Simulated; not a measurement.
# Ba2BiSbO5, r2SCAN: a self-consistent calculation at fixed positions

Program: an electronic-structure code (development build), plane waves with its own PAW datasets. The cell is a crystal's, with a point defect. It was generated, and needn't be a real material.

## Input

Lengths are in Å, energies in eV and positions fractional. Keys for the starting density, mixing and convergence are left out.

```yaml
crystal:
  lattice:
    - [-4.264188, 4.32134, -0.004369]
    - [4.283374, 0.014817, 4.39665]
    - [4.29422, 4.351372, 0.003971]
  atoms:
    - { symbol: Ba, position: [0.248276, 0.475035, 0.231674] }
    - { symbol: Ba, position: [0.781616, 0.488945, 0.740707] }
    - { symbol: Bi, position: [0.019375, 0.987014, 0.004139] }
    - { symbol: Sb, position: [0.477761, 0.956247, 0.575757] }
    - { symbol: O, position: [0.733446, 0.009903, 0.281325] }
    - { symbol: O, position: [0.267632, 0.026323, 0.685504] }
    - { symbol: O, position: [0.710149, 0.972818, 0.73267] }
    - { symbol: O, position: [0.253637, 0.551516, 0.727594] }
    - { symbol: O, position: [0.757945, 0.486887, 0.249052] }
kpoints:
  mp_grid: { grid: [4, 4, 4], shift: [0.5, 0.0, 0.0] }
magnetization:
  spin_polarized: false
scf:
  occupations: { method: fermi_dirac, width: 0.0584 }
  lower_state_search: "off"
hamiltonian:
  pseudopotentials: { kind: paw }
  xc: r2scan
basis:
  ecutwfc: 500
```

## Result

- Free energy: -33683.5655 eV per cell, -3742.6184 eV per atom (its zero depends on the PAW datasets)
- Energy extrapolated to zero smearing: -33683.5584 eV per cell
- Valence electrons: 80
- k-points at the start of the run: 32
- Spin: not polarised

Electrons near each atom are the smooth valence density's integral over a sphere (radii in Å: Ba 1.40, Bi 1.40, Sb 1.40, O 0.95). The spheres may overlap, only waves up to 11 Å⁻¹ are summed, and the values aren't ionic charges.

| Atom | Electrons |
|---|---|
| Ba 1 | 7.33 |
| Ba 2 | 7.33 |
| Bi 3 | 12.75 |
| Sb 4 | 14.87 |
| O 5 | 5.60 |
| O 6 | 5.89 |
| O 7 | 5.91 |
| O 8 | 5.83 |
| O 9 | 5.62 |

Long-wave Fourier components of the smooth valence density, as its integral over the cell times exp(-iG·r), in electrons:

| h k l | d, Å | Re | Im |
|---|---|---|---|
| 0 1 1 | 5.021 | -6.81 | 8.01 |
| 0 0 1 | 5.015 | -3.30 | 9.95 |
| 1 -1 0 | 4.997 | -4.69 | 4.68 |
| 1 0 0 | 4.991 | -1.40 | 2.27 |
| 0 1 0 | 4.393 | 15.6 | 3.51 |
| 1 0 1 | 4.336 | 25.8 | -5.50 |
| 1 -1 -1 | 4.279 | 16.1 | 4.90 |
| 1 -1 1 | 3.086 | 17.5 | -8.11 |
| 1 1 1 | 3.086 | 19.8 | -2.05 |
| 1 -2 -1 | 3.068 | 10.5 | -7.43 |
| 1 0 -1 | 3.062 | 9.29 | 5.60 |
| 0 1 2 | 3.057 | 18.7 | -5.60 |
| 2 -1 0 | 3.035 | 18.3 | -6.55 |
| 0 2 1 | 2.642 | -1.18 | 3.95 |

This state isn't known to be the ground state.
